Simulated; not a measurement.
# Ni4Sm2Sb4, r2SCAN +U: a self-consistent calculation at fixed positions

Program: an electronic-structure code (development build), plane waves with its own PAW datasets. The cell is a known structure type with other elements put in, at an estimated volume. It was generated, and needn't be a real material.

## Input

Lengths are in Å, energies in eV and positions fractional. Keys for the starting density, mixing and convergence are left out.

```yaml
crystal:
  lattice:
    - [4.18080037, 4.18080037, 0.0]
    - [6.27120105, 2.09040068, -5.01557414]
    - [2.09040068, 6.27120105, -5.01557414]
  atoms:
    - { symbol: Ni, position: [0.25, 0.0, 0.5], spin: 2.0 }
    - { symbol: Ni, position: [0.75, 0.5, 0.0], spin: -2.0 }
    - { symbol: Ni, position: [0.25, 0.5, 0.0], spin: 2.0 }
    - { symbol: Ni, position: [0.75, 0.0, 0.5], spin: -2.0 }
    - { symbol: Sm, position: [0.0, 0.0, 0.0], spin: 5.0 }
    - { symbol: Sm, position: [0.5, 0.5, 0.5], spin: -5.0 }
    - { symbol: Sb, position: [0.25, 0.125, 0.125] }
    - { symbol: Sb, position: [0.75, 0.625, 0.625] }
    - { symbol: Sb, position: [0.25, 0.375, 0.375] }
    - { symbol: Sb, position: [0.75, 0.875, 0.875] }
kpoints:
  mp_grid: { grid: [5, 4, 4], shift: [0.0, 0.0, 0.0] }
magnetization:
  spin_polarized: true
scf:
  occupations: { method: fermi_dirac, width: 0.0504 }
hamiltonian:
  pseudopotentials: { kind: paw }
  xc: r2scan
  hubbard:
    projectors: all-electron-ortho-atomic
    sites:
      - { species: Ni, l: d, u: 2.5, j: 0.44 }
      - { species: Sm, l: f, u: 5.6, j: 0.67 }
basis:
  ecutwfc: 500
```

## Result

- Free energy: -65893.3326 eV per cell, -6589.3333 eV per atom (its zero depends on the PAW datasets)
- Energy extrapolated to zero smearing: -65893.3107 eV per cell
- Valence electrons: 164
- k-points at the start of the run: 27
- Spin: collinear
- Total spin moment of the cell: about 0.0 μB

Electrons near each atom are the smooth valence density's integral over a sphere (radii in Å: Ni 1.38, Sm 1.40, Sb 1.40). The spheres may overlap, only waves up to 11 Å⁻¹ are summed, and the values aren't ionic charges. The spin moments are the program's own, from other spheres that don't overlap.

| Atom | Electrons | Spin moment, μB |
|---|---|---|
| Ni 1 | 18.11 | 0.00 |
| Ni 2 | 18.11 | 0.00 |
| Ni 3 | 18.11 | 0.00 |
| Ni 4 | 18.11 | 0.00 |
| Sm 5 | 13.93 | 5.82 |
| Sm 6 | 13.93 | -5.82 |
| Sb 7 | 13.70 | 0.00 |
| Sb 8 | 13.70 | 0.00 |
| Sb 9 | 13.70 | 0.00 |
| Sb 10 | 13.70 | 0.00 |

Long-wave Fourier components of the smooth valence density, as its integral over the cell times exp(-iG·r), in electrons:

| h k l | d, Å | Re | Im |
|---|---|---|---|
| 0 1 1 | 5.016 | -39.9 | 0.00 |
| 1 0 1 | 3.859 | -8.47 | 0.00 |
| 1 1 0 | 3.859 | -8.47 | 0.00 |
| 1 2 1 | 3.859 | -8.47 | 0.00 |
| 1 1 2 | 3.859 | -8.47 | 0.00 |
| 0 1 -1 | 2.956 | -2.09 | 0.00 |
| 2 2 2 | 2.956 | -2.10 | 0.00 |
| 1 0 -1 | 2.611 | 37.4 | 0.00 |
| 1 3 2 | 2.611 | 37.4 | 0.00 |
| 1 -1 0 | 2.611 | 37.4 | 0.00 |
| 1 2 3 | 2.611 | 37.4 | 0.00 |
| 2 1 1 | 2.547 | 65.0 | 0.00 |
| 0 0 2 | 2.547 | 65.0 | 0.00 |
| 0 2 0 | 2.547 | 65.0 | 0.00 |

This state isn't known to be the ground state. An open f shell has many self-consistent states, and a run often ends in a higher one.
